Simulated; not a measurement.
# Os3NdGa2, PBE: a self-consistent calculation at fixed positions

Program: an electronic-structure code (development build), plane waves with its own PAW datasets. The cell is a known structure type with other elements put in, then strained and with its atoms displaced. It was generated, and needn't be a real material.

## Input

Lengths are in Å, energies in eV and positions fractional. Keys for the starting density, mixing and convergence are left out.

```yaml
crystal:
  lattice:
    - [5.411909, -0.010295, 0.032689]
    - [-2.714871, 4.721162, -0.000315]
    - [0.022849, 0.012938, 3.71008]
  atoms:
    - { symbol: Os, position: [0.511364, 0.020934, 0.554891] }
    - { symbol: Os, position: [0.521982, 0.564961, 0.519382] }
    - { symbol: Os, position: [0.978344, 0.480076, 0.415009] }
    - { symbol: Nd, position: [0.968918, 0.962218, 0.057733] }
    - { symbol: Ga, position: [0.297853, 0.618997, 0.008538] }
    - { symbol: Ga, position: [0.681946, 0.351081, 0.943288] }
kpoints:
  mp_grid: { grid: [4, 4, 5], shift: [0.0, 0.0, 0.0] }
magnetization:
  spin_polarized: false
scf:
  occupations: { method: fermi_dirac }
  lower_state_search: "off"
hamiltonian:
  pseudopotentials: { kind: paw }
  xc: pbe
basis:
  ecutwfc: 420
```

## Result

- Free energy: -49045.5401 eV per cell, -8174.2567 eV per atom (its zero depends on the PAW datasets)
- Energy extrapolated to zero smearing: -49045.2650 eV per cell
- Valence electrons: 88
- k-points at the start of the run: 42
- Spin: not polarised

Electrons near each atom are the smooth valence density's integral over a sphere (radii in Å: Os 1.40, Nd 1.40, Ga 1.40). The spheres may overlap, only waves up to 11 Å⁻¹ are summed, and the values aren't ionic charges.

| Atom | Electrons |
|---|---|
| Os 1 | 15.28 |
| Os 2 | 15.32 |
| Os 3 | 15.51 |
| Nd 4 | 11.66 |
| Ga 5 | 13.49 |
| Ga 6 | 13.56 |

Long-wave Fourier components of the smooth valence density, as its integral over the cell times exp(-iG·r), in electrons:

| h k l | d, Å | Re | Im |
|---|---|---|---|
| 0 1 0 | 4.716 | -16.5 | 2.77 |
| 1 -1 0 | 4.702 | -13.2 | 2.34 |
| 1 0 0 | 4.686 | -10.6 | 5.80 |
| 0 0 1 | 3.710 | -3.33 | -0.52 |
| 1 0 1 | 2.929 | 6.48 | -14.7 |
| 0 1 1 | 2.926 | 4.34 | 2.15 |
| 1 -1 1 | 2.923 | 8.28 | -2.26 |
| 0 1 -1 | 2.906 | -1.36 | -3.57 |
| 1 -1 -1 | 2.902 | 2.32 | -0.35 |
| 1 0 -1 | 2.889 | 11.5 | 9.35 |
| 1 -2 0 | 2.723 | 15.7 | -11.4 |
| 1 1 0 | 2.714 | 12.0 | 0.25 |
| 2 -1 0 | 2.706 | 14.5 | -1.02 |
| 0 2 0 | 2.358 | 19.8 | -3.36 |

This state isn't known to be the ground state.
